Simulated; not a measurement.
# Ni2F4, PBE: a self-consistent calculation at fixed positions

Program: an electronic-structure code (development build), plane waves with its own PAW datasets. The cell matches entry 9007538 of the Crystallography Open Database, at 1.006 times its volume per atom.

## Input

Lengths are in Å, energies in eV and positions fractional. Keys for the starting density, mixing and convergence are left out.

```yaml
crystal:
  lattice:
    - [4.6586672, 0.0, 0.0]
    - [0.0, 4.6586672, 0.0]
    - [0.0, 0.0, 3.08968083]
  atoms:
    - { symbol: Ni, position: [0.0, 0.0, 0.0] }
    - { symbol: Ni, position: [0.5, 0.5, 0.5] }
    - { symbol: F, position: [0.3012, 0.3012, 0.0] }
    - { symbol: F, position: [0.1988, 0.8012, 0.5] }
    - { symbol: F, position: [0.6988, 0.6988, 0.0] }
    - { symbol: F, position: [0.8012, 0.1988, 0.5] }
kpoints:
  mp_grid: { grid: [4, 4, 6], shift: [0.0, 0.0, 0.0] }
magnetization:
  spin_polarized: true
scf:
  occupations: { method: gaussian, width: 0.0464 }
hamiltonian:
  pseudopotentials: { kind: paw }
  xc: pbe
basis:
  ecutwfc: 420
```

## Result

- Free energy: -14912.0435 eV per cell, -2485.3406 eV per atom (its zero depends on the PAW datasets)
- Energy extrapolated to zero smearing: -14912.0435 eV per cell
- Valence electrons: 64
- k-points at the start of the run: 52 (the crystal's symmetry wasn't imposed)
- Spin: collinear
- Total spin moment of the cell: about 0.0 μB

Electrons near each atom are the smooth valence density's integral over a sphere (radii in Å: Ni 1.38, F 0.96). The spheres may overlap, only waves up to 11 Å⁻¹ are summed, and the values aren't ionic charges. The spin moments are the program's own, from other spheres that don't overlap.

| Atom | Electrons | Spin moment, μB |
|---|---|---|
| Ni 1 | 17.59 | -1.59 |
| Ni 2 | 17.59 | 1.59 |
| F 3 | 6.72 | 0.04 |
| F 4 | 6.72 | -0.04 |
| F 5 | 6.72 | 0.04 |
| F 6 | 6.72 | -0.04 |

Long-wave Fourier components of the smooth valence density, as its integral over the cell times exp(-iG·r), in electrons:

| h k l | d, Å | Re | Im |
|---|---|---|---|
| 1 1 0 | 3.294 | 30.1 | 0.00 |
| 1 -1 0 | 3.294 | 30.1 | 0.00 |
| 0 1 1 | 2.575 | 18.6 | 0.00 |
| 0 1 -1 | 2.575 | 18.6 | 0.00 |
| 1 0 1 | 2.575 | 18.6 | 0.00 |
| 1 0 -1 | 2.575 | 18.6 | 0.00 |
| 0 2 0 | 2.329 | 8.76 | 0.00 |
| 2 0 0 | 2.329 | 8.76 | 0.00 |
| 1 1 1 | 2.254 | -16.1 | 0.00 |
| 1 1 -1 | 2.254 | -16.1 | 0.00 |
| 1 -1 1 | 2.254 | 16.1 | 0.00 |
| 1 -1 -1 | 2.254 | 16.1 | 0.00 |
| 1 2 0 | 2.083 | 9.46 | 0.00 |
| 1 -2 0 | 2.083 | -9.46 | 0.00 |

This state isn't known to be the ground state.
